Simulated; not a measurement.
# Si2Ce2Ni, PBE: a self-consistent calculation at fixed positions

Program: an electronic-structure code (development build), plane waves with its own PAW datasets. The cell is a known structure type with other elements put in, at an estimated volume. It was generated, and needn't be a real material.

## Input

Lengths are in Å, energies in eV and positions fractional. Keys for the starting density, mixing and convergence are left out.

```yaml
crystal:
  lattice:
    - [0.0, 0.0, 4.17330117]
    - [4.43705901, -2.97520727, 2.08665058]
    - [4.43705901, 2.97520727, -2.08665058]
  atoms:
    - { symbol: Si, position: [0.79, 0.71, 0.29] }
    - { symbol: Si, position: [0.21, 0.29, 0.71] }
    - { symbol: Ce, position: [0.5, 0.71218, 0.71218] }
    - { symbol: Ce, position: [0.5, 0.28782, 0.28782] }
    - { symbol: Ni, position: [0.0, 0.0, 0.0] }
kpoints:
  mp_grid: { grid: [5, 4, 4], shift: [0.5, 0.5, 0.5] }
magnetization:
  spin_polarized: true
scf:
  occupations: { method: gaussian, width: 0.016 }
hamiltonian:
  pseudopotentials: { kind: paw }
  xc: pbe
basis:
  ecutwfc: 420
```

## Result

- Free energy: -20264.9913 eV per cell, -4052.9983 eV per atom (its zero depends on the PAW datasets)
- Energy extrapolated to zero smearing: -20264.9908 eV per cell
- Valence electrons: 50
- k-points at the start of the run: 26
- Spin: collinear
- Total spin moment of the cell: about 2.0 μB

Electrons near each atom are the smooth valence density's integral over a sphere (radii in Å: Si 1.40, Ce 1.40, Ni 1.38). The spheres may overlap, only waves up to 11 Å⁻¹ are summed, and the values aren't ionic charges. The spin moments are the program's own, from other spheres that don't overlap.

| Atom | Electrons | Spin moment, μB |
|---|---|---|
| Si 1 | 3.34 | 0.00 |
| Si 2 | 3.34 | 0.00 |
| Ce 3 | 9.34 | 0.71 |
| Ce 4 | 9.34 | 0.71 |
| Ni 5 | 17.30 | 0.03 |

Long-wave Fourier components of the smooth valence density, as its integral over the cell times exp(-iG·r), in electrons:

| h k l | d, Å | Re | Im |
|---|---|---|---|
| 0 1 0 | 4.942 | 11.0 | 0.00 |
| 0 0 1 | 4.942 | 11.0 | 0.00 |
| 0 1 1 | 4.437 | 7.02 | 0.00 |
| 1 1 0 | 3.776 | 14.3 | 0.00 |
| 1 0 -1 | 3.776 | 14.3 | 0.00 |
| 1 0 0 | 3.417 | 4.10 | 0.00 |
| 1 1 -1 | 3.417 | 4.10 | 0.00 |
| 0 1 -1 | 2.975 | 20.6 | 0.00 |
| 1 1 1 | 2.707 | 19.9 | 0.00 |
| 1 2 0 | 2.707 | 19.9 | 0.00 |
| 1 -1 -1 | 2.707 | 19.9 | 0.00 |
| 1 0 -2 | 2.707 | 19.9 | 0.00 |
| 0 2 1 | 2.649 | 17.1 | 0.00 |
| 0 1 2 | 2.649 | 17.1 | 0.00 |

This state isn't known to be the ground state. An open f shell has many self-consistent states, and a run often ends in a higher one.
